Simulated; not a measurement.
# Co3GdB2, PBE: a self-consistent calculation at fixed positions

Program: an electronic-structure code (development build), plane waves with its own PAW datasets. The cell is disordered. It was generated, and needn't be a real material.

## Input

Lengths are in Å, energies in eV and positions fractional. Keys for the starting density, mixing and convergence are left out.

```yaml
crystal:
  lattice:
    - [3.768406, 0.825795, 0.272866]
    - [-0.717674, 3.928313, 0.345179]
    - [-0.684758, -0.292949, 4.4998]
  atoms:
    - { symbol: Co, position: [0.292413, 0.102287, 0.828233] }
    - { symbol: Co, position: [0.975415, 0.775948, 0.159748] }
    - { symbol: Co, position: [0.891645, 0.280315, 0.132407] }
    - { symbol: Gd, position: [0.658319, 0.599303, 0.631682] }
    - { symbol: B, position: [0.403056, 0.435732, 0.162509] }
    - { symbol: B, position: [0.409328, 0.006991, 0.261564] }
kpoints:
  mp_grid: { grid: [5, 5, 4], shift: [0.5, 0.0, 0.5] }
magnetization:
  spin_polarized: false
scf:
  occupations: { method: fermi_dirac }
  lower_state_search: "off"
hamiltonian:
  pseudopotentials: { kind: paw }
  xc: pbe
basis:
  ecutwfc: 420
```

## Result

- Free energy: -25013.0279 eV per cell, -4168.8380 eV per atom (its zero depends on the PAW datasets)
- Energy extrapolated to zero smearing: -25012.6101 eV per cell
- Valence electrons: 75
- k-points at the start of the run: 50
- Spin: not polarised

Electrons near each atom are the smooth valence density's integral over a sphere (radii in Å: Co 1.39, Gd 1.40, B 1.15). The spheres may overlap, only waves up to 11 Å⁻¹ are summed, and the values aren't ionic charges.

| Atom | Electrons |
|---|---|
| Co 1 | 16.99 |
| Co 2 | 17.78 |
| Co 3 | 17.92 |
| Gd 4 | 16.26 |
| B 5 | 3.15 |
| B 6 | 3.12 |

Long-wave Fourier components of the smooth valence density, as its integral over the cell times exp(-iG·r), in electrons:

| h k l | d, Å | Re | Im |
|---|---|---|---|
| 0 0 1 | 4.536 | 16.4 | -4.14 |
| 0 1 0 | 3.999 | 0.62 | -1.74 |
| 1 0 0 | 3.848 | 11.0 | 6.02 |
| 0 1 1 | 3.082 | 12.4 | -7.55 |
| 1 0 -1 | 3.078 | 5.06 | 17.2 |
| 0 1 -1 | 2.924 | 6.09 | -12.0 |
| 1 1 0 | 2.838 | -4.66 | -15.7 |
| 1 0 1 | 2.809 | 24.7 | -27.4 |
| 1 -1 0 | 2.712 | 8.09 | -18.7 |
| 1 1 -1 | 2.440 | -14.6 | 14.0 |
| 1 -1 -1 | 2.439 | -14.2 | -16.5 |
| 1 1 1 | 2.373 | 14.2 | -9.27 |
| 0 0 2 | 2.268 | -13.0 | -19.4 |
| 1 -1 1 | 2.230 | 0.58 | 8.27 |

This state isn't known to be the ground state.
